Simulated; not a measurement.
# Bi2Ag2Eu2, PBE: a self-consistent calculation at fixed positions

Program: an electronic-structure code (development build), plane waves with its own PAW datasets. The cell matches entry 7209318 of the Crystallography Open Database, at 1.000 times its volume per atom.

## Input

Lengths are in Å, energies in eV and positions fractional. Keys for the starting density, mixing and convergence are left out.

```yaml
crystal:
  lattice:
    - [4.87781342, 0.0, 0.0]
    - [-2.43890671, 4.22431444, 0.0]
    - [0.0, 0.0, 8.14035748]
  atoms:
    - { symbol: Bi, position: [0.3333, 0.6667, 0.25] }
    - { symbol: Bi, position: [0.6666, 0.3333, 0.75] }
    - { symbol: Ag, position: [0.3333, 0.6667, 0.75] }
    - { symbol: Ag, position: [0.6666, 0.3333, 0.25] }
    - { symbol: Eu, position: [0.0, 0.0, 0.0] }
    - { symbol: Eu, position: [0.0, 0.0, 0.5] }
kpoints:
  mp_grid: { grid: [4, 4, 3], shift: [0.0, 0.0, 0.5] }
magnetization:
  spin_polarized: true
scf:
  occupations: { method: fermi_dirac, width: 0.034 }
hamiltonian:
  pseudopotentials: { kind: paw }
  xc: pbe
basis:
  ecutwfc: 420
```

## Result

- Free energy: -57510.6127 eV per cell, -9585.1021 eV per atom (its zero depends on the PAW datasets)
- Energy extrapolated to zero smearing: -57510.6072 eV per cell
- Valence electrons: 102
- k-points at the start of the run: 14
- Spin: collinear
- Total spin moment of the cell: about 14.2 μB

Electrons near each atom are the smooth valence density's integral over a sphere (radii in Å: Bi 1.40, Ag 1.40, Eu 1.40). The spheres may overlap, only waves up to 11 Å⁻¹ are summed, and the values aren't ionic charges. The spin moments are the program's own, from other spheres that don't overlap.

| Atom | Electrons | Spin moment, μB |
|---|---|---|
| Bi 1 | 13.00 | -0.03 |
| Bi 2 | 13.00 | -0.03 |
| Ag 3 | 18.10 | 0.01 |
| Ag 4 | 18.10 | 0.01 |
| Eu 5 | 14.78 | 6.88 |
| Eu 6 | 14.78 | 6.88 |

Long-wave Fourier components of the smooth valence density, as its integral over the cell times exp(-iG·r), in electrons:

| h k l | d, Å | Re | Im |
|---|---|---|---|
| 0 1 0 | 4.224 | -1.30 | 0.00 |
| 1 0 0 | 4.224 | -1.31 | -0.01 |
| 1 -1 0 | 4.224 | -1.31 | -0.01 |
| 0 0 2 | 4.070 | -26.6 | 0.00 |
| 0 1 1 | 3.749 | -8.15 | 0.00 |
| 0 1 -1 | 3.749 | 8.15 | 0.00 |
| 1 0 1 | 3.749 | 8.14 | 0.00 |
| 1 0 -1 | 3.749 | -8.14 | 0.00 |
| 1 -1 1 | 3.749 | -8.14 | 0.00 |
| 1 -1 -1 | 3.749 | 8.14 | 0.00 |
| 0 1 2 | 2.931 | 39.1 | 0.00 |
| 0 1 -2 | 2.931 | 39.1 | 0.00 |
| 1 0 2 | 2.931 | 39.1 | 0.01 |
| 1 0 -2 | 2.931 | 39.1 | 0.01 |

This state isn't known to be the ground state.
